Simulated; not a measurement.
# Lu2Pb4, r2SCAN: a self-consistent calculation at fixed positions

Program: an electronic-structure code (development build), plane waves with its own PAW datasets. The cell is a known structure type with other elements put in, at an estimated volume, with no exact symmetry. It was generated, and needn't be a real material.

## Input

Lengths are in Å, energies in eV and positions fractional. Keys for the starting density, mixing and convergence are left out.

```yaml
crystal:
  lattice:
    - [0.0040781, 7.53399439, 0.00204152]
    - [3.75660669, 0.00203856, -0.00178744]
    - [1.88248772, 1.88271115, -6.63917118]
  atoms:
    - { symbol: Lu, position: [0.995245, 0.022334, 0.989631] }
    - { symbol: Lu, position: [0.495856, 0.003574, 0.001186] }
    - { symbol: Pb, position: [0.165282, 0.338721, 0.336838] }
    - { symbol: Pb, position: [0.665515, 0.329763, 0.337167] }
    - { symbol: Pb, position: [0.32911, 0.671748, 0.668082] }
    - { symbol: Pb, position: [0.82505, 0.671766, 0.662178] }
kpoints:
  mp_grid: { grid: [3, 5, 3], shift: [0.0, 0.0, 0.0] }
magnetization:
  spin_polarized: false
scf:
  occupations: { method: fermi_dirac, width: 0.0491 }
  lower_state_search: "off"
hamiltonian:
  pseudopotentials: { kind: paw }
  xc: r2scan
basis:
  ecutwfc: 500
```

## Result

- Free energy: -77171.5265 eV per cell, -12861.9211 eV per atom (its zero depends on the PAW datasets)
- Energy extrapolated to zero smearing: -77171.5073 eV per cell
- Valence electrons: 106
- k-points at the start of the run: 23
- Spin: not polarised

Electrons near each atom are the smooth valence density's integral over a sphere (radii in Å: Lu 1.40, Pb 1.40). The spheres may overlap, only waves up to 11 Å⁻¹ are summed, and the values aren't ionic charges.

| Atom | Electrons |
|---|---|
| Lu 1 | 22.66 |
| Lu 2 | 22.66 |
| Pb 3 | 11.98 |
| Pb 4 | 11.99 |
| Pb 5 | 11.99 |
| Pb 6 | 11.99 |

Long-wave Fourier components of the smooth valence density, as its integral over the cell times exp(-iG·r), in electrons:

| h k l | d, Å | Re | Im |
|---|---|---|---|
| 1 0 0 | 7.249 | -0.27 | 0.24 |
| 0 0 1 | 6.639 | 20.4 | 1.48 |
| 1 0 1 | 5.736 | -0.06 | 0.92 |
| 1 0 -1 | 4.342 | -0.10 | -1.46 |
| 2 0 0 | 3.624 | 18.8 | 1.22 |
| 2 0 1 | 3.623 | 21.1 | 2.53 |
| 0 1 1 | 3.616 | 19.8 | -1.53 |
| 0 1 0 | 3.614 | 19.9 | -2.72 |
| 1 0 2 | 3.388 | 0.43 | 3.20 |
| 1 1 1 | 3.337 | 0.80 | -0.71 |
| 1 -1 0 | 3.333 | -0.49 | 2.54 |
| 0 0 2 | 3.319 | 20.5 | 2.31 |
| 1 1 0 | 3.143 | -0.10 | -1.76 |
| 1 -1 -1 | 3.143 | -0.06 | 0.51 |

This state isn't known to be the ground state.
